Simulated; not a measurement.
# MgEr, a composed functional: a self-consistent calculation at fixed positions

Program: an electronic-structure code (development build), plane waves with its own PAW datasets. The cell is a known structure type with other elements put in, at an estimated volume. It was generated, and needn't be a real material.

## Input

Lengths are in Å, energies in eV and positions fractional. Keys for the starting density, mixing and convergence are left out.

```yaml
crystal:
  lattice:
    - [3.778992, 0.0, 0.0]
    - [0.0, 3.778992, 0.0]
    - [0.0, 0.0, 3.778992]
  atoms:
    - { symbol: Mg, position: [0.0, 0.0, 0.0] }
    - { symbol: Er, position: [0.5, 0.5, 0.5] }
kpoints:
  mp_grid: { grid: [3, 3, 3], shift: [0, 0, 0] }
magnetization:
  spin_polarized: false
scf:
  occupations: { method: fermi_dirac, width: 0.0273 }
hamiltonian:
  pseudopotentials: { kind: paw }
  xc:
    exchange: pbe
    correlation: pbe
    exx: { coeff: 0.312, omega: 0.31 }
basis:
  ecutwfc: 420
```

## Result

The hybrid ran on the mesh above. Its free energy and density were then corrected to a 5×5×5 mesh, by adding the change that a PBE run showed between the two meshes.

- Free energy: -14008.0061 eV per cell, -7004.0030 eV per atom (its zero depends on the PAW datasets)
- Valence electrons: 32
- Spin: not polarised

Electrons near each atom are the smooth valence density's integral over a sphere (radii in Å: Mg 1.40, Er 1.40). The spheres may overlap, only waves up to 11 Å⁻¹ are summed, and the values aren't ionic charges.

| Atom | Electrons |
|---|---|
| Mg 1 | 8.96 |
| Er 2 | 20.08 |

Long-wave Fourier components of the smooth valence density, as its integral over the cell times exp(-iG·r), in electrons:

| h k l | d, Å | Re | Im |
|---|---|---|---|
| 0 0 1 | 3.779 | -8.69 | 0.00 |
| 0 1 0 | 3.779 | -8.79 | 0.00 |
| 1 0 0 | 3.779 | -8.79 | 0.00 |
| 0 1 1 | 2.672 | 20.3 | 0.00 |
| 0 1 -1 | 2.672 | 20.3 | 0.00 |
| 1 0 1 | 2.672 | 20.3 | 0.00 |
| 1 0 -1 | 2.672 | 20.3 | 0.00 |
| 1 1 0 | 2.672 | 20.2 | 0.00 |
| 1 -1 0 | 2.672 | 20.2 | 0.00 |
| 1 1 1 | 2.182 | -5.45 | 0.00 |
| 1 1 -1 | 2.182 | -5.45 | 0.00 |
| 1 -1 1 | 2.182 | -5.45 | 0.00 |
| 1 -1 -1 | 2.182 | -5.45 | 0.00 |
| 0 0 2 | 1.889 | 15.3 | 0.00 |

A later search on this cell and these settings reached a lower state, so the state above isn't the ground state.
